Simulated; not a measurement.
# Bi4Hg2CdS9, r2SCAN: a self-consistent calculation at fixed positions

Program: an electronic-structure code (development build), plane waves with its own PAW datasets. The cell is a known structure type with other elements put in, at an estimated volume. It was generated, and needn't be a real material.

## Input

Lengths are in Å, energies in eV and positions fractional. Keys for the starting density, mixing and convergence are left out.

```yaml
crystal:
  lattice:
    - [0.0, 3.985973, 0.0]
    - [6.536955, -1.992986, 0.0]
    - [2.580875, 0.0, -14.833611]
  atoms:
    - { symbol: Bi, position: [0.74841, 0.49682, 0.87418] }
    - { symbol: Bi, position: [0.25159, 0.50318, 0.12582] }
    - { symbol: Bi, position: [0.34673, 0.69346, 0.56472] }
    - { symbol: Bi, position: [0.65327, 0.30654, 0.43528] }
    - { symbol: Hg, position: [0.04613, 0.09226, 0.68288] }
    - { symbol: Hg, position: [0.95387, 0.90774, 0.31712] }
    - { symbol: Cd, position: [0.0, 0.0, 0.0] }
    - { symbol: S, position: [0.6358, 0.2716, 0.0361] }
    - { symbol: S, position: [0.3642, 0.7284, 0.9639] }
    - { symbol: S, position: [0.1138, 0.2276, 0.844] }
    - { symbol: S, position: [0.8862, 0.7724, 0.156] }
    - { symbol: S, position: [0.0, 0.0, 0.5] }
    - { symbol: S, position: [0.7064, 0.4128, 0.6146] }
    - { symbol: S, position: [0.2936, 0.5872, 0.3854] }
    - { symbol: S, position: [0.4085, 0.817, 0.7266] }
    - { symbol: S, position: [0.5915, 0.183, 0.2734] }
kpoints:
  mp_grid: { grid: [5, 3, 2], shift: [0.0, 0.0, 0.0] }
magnetization:
  spin_polarized: false
scf:
  occupations: { method: cold, width: 0.0605 }
  lower_state_search: "off"
hamiltonian:
  pseudopotentials: { kind: paw }
  xc: r2scan
basis:
  ecutwfc: 500
```

## Result

- Free energy: -93726.2727 eV per cell, -5857.8920 eV per atom (its zero depends on the PAW datasets)
- Energy extrapolated to zero smearing: -93726.2727 eV per cell
- Valence electrons: 174
- k-points at the start of the run: 16
- Spin: not polarised

Electrons near each atom are the smooth valence density's integral over a sphere (radii in Å: Bi 1.40, Hg 1.40, Cd 1.40, S 1.32). The spheres may overlap, only waves up to 11 Å⁻¹ are summed, and the values aren't ionic charges.

| Atom | Electrons |
|---|---|
| Bi 1 | 12.61 |
| Bi 2 | 12.61 |
| Bi 3 | 12.66 |
| Bi 4 | 12.66 |
| Hg 5 | 18.43 |
| Hg 6 | 18.43 |
| Cd 7 | 18.65 |
| S 8 | 5.32 |
| S 9 | 5.32 |
| S 10 | 5.30 |
| S 11 | 5.30 |
| S 12 | 5.29 |
| S 13 | 5.28 |
| S 14 | 5.28 |
| S 15 | 5.23 |
| S 16 | 5.23 |

Long-wave Fourier components of the smooth valence density, as its integral over the cell times exp(-iG·r), in electrons:

| h k l | d, Å | Re | Im |
|---|---|---|---|
| 0 0 1 | 14.834 | -1.07 | 0.00 |
| 0 0 2 | 7.417 | 13.8 | 0.00 |
| 0 1 0 | 6.440 | 14.5 | 0.00 |
| 0 1 1 | 6.316 | 5.62 | 0.00 |
| 0 1 -1 | 5.569 | -12.1 | 0.00 |
| 0 1 2 | 5.337 | -3.83 | 0.00 |
| 0 0 3 | 4.944 | 26.9 | 0.00 |
| 0 1 -2 | 4.496 | -11.8 | 0.00 |
| 0 1 3 | 4.293 | 33.6 | 0.00 |
| 1 -1 0 | 3.808 | 28.4 | 0.00 |
| 1 0 0 | 3.808 | 28.4 | 0.00 |
| 1 -1 -1 | 3.734 | 15.5 | 0.00 |
| 1 0 1 | 3.734 | 15.5 | 0.00 |
| 0 0 4 | 3.708 | -6.14 | 0.00 |

This state isn't known to be the ground state.
